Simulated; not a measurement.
# SCoF6, RPBE: a self-consistent calculation at fixed positions

Program: an electronic-structure code (development build), plane waves with its own PAW datasets. The cell is a known structure type with other elements put in, at an estimated volume. It was generated, and needn't be a real material.

## Input

Lengths are in Å, energies in eV and positions fractional. Keys for the starting density, mixing and convergence are left out.

```yaml
crystal:
  lattice:
    - [5.030288, 0.0, 0.0]
    - [-2.515144, 4.35636, 0.0]
    - [0.0, -2.904237, 4.631215]
  atoms:
    - { symbol: S, position: [0.0, 0.0, 0.0] }
    - { symbol: Co, position: [0.5, 0.0, 0.5] }
    - { symbol: F, position: [0.236, 0.876, 0.751] }
    - { symbol: F, position: [0.875, 0.111, 0.751] }
    - { symbol: F, position: [0.64, 0.515, 0.751] }
    - { symbol: F, position: [0.764, 0.124, 0.249] }
    - { symbol: F, position: [0.125, 0.889, 0.249] }
    - { symbol: F, position: [0.36, 0.485, 0.249] }
kpoints:
  mp_grid: { grid: [4, 5, 4], shift: [0.5, 0.5, 0.5] }
magnetization:
  spin_polarized: false
scf:
  occupations: { method: gaussian, width: 0.201 }
  lower_state_search: "off"
hamiltonian:
  pseudopotentials: { kind: paw }
  xc: rpbe
basis:
  ecutwfc: 420
```

## Result

- Free energy: -10892.7491 eV per cell, -1361.5936 eV per atom (its zero depends on the PAW datasets)
- Energy extrapolated to zero smearing: -10892.6963 eV per cell
- Valence electrons: 65
- k-points at the start of the run: 40
- Spin: not polarised

Electrons near each atom are the smooth valence density's integral over a sphere (radii in Å: S 1.32, Co 1.39, F 0.96). The spheres may overlap, only waves up to 11 Å⁻¹ are summed, and the values aren't ionic charges.

| Atom | Electrons |
|---|---|
| S 1 | 5.52 |
| Co 2 | 16.67 |
| F 3 | 6.68 |
| F 4 | 6.68 |
| F 5 | 6.68 |
| F 6 | 6.68 |
| F 7 | 6.68 |
| F 8 | 6.68 |

Long-wave Fourier components of the smooth valence density, as its integral over the cell times exp(-iG·r), in electrons:

| h k l | d, Å | Re | Im |
|---|---|---|---|
| 0 0 1 | 4.631 | -10.5 | 0.00 |
| 0 1 -1 | 4.157 | -8.75 | 0.00 |
| 1 0 0 | 4.157 | -8.75 | 0.00 |
| 1 -1 0 | 4.157 | -8.75 | 0.00 |
| 0 1 0 | 3.691 | 22.1 | 0.00 |
| 1 0 -1 | 3.691 | 22.1 | 0.00 |
| 1 -1 1 | 3.691 | 22.1 | 0.00 |
| 0 1 -2 | 2.716 | 8.70 | 0.00 |
| 1 0 1 | 2.716 | 8.70 | 0.00 |
| 1 -1 -1 | 2.716 | 8.70 | 0.00 |
| 1 1 -1 | 2.515 | -0.43 | 0.00 |
| 1 -2 1 | 2.515 | -0.43 | 0.00 |
| 2 -1 0 | 2.515 | -0.43 | 0.00 |
| 0 1 1 | 2.343 | -10.9 | 0.00 |

This state isn't known to be the ground state.
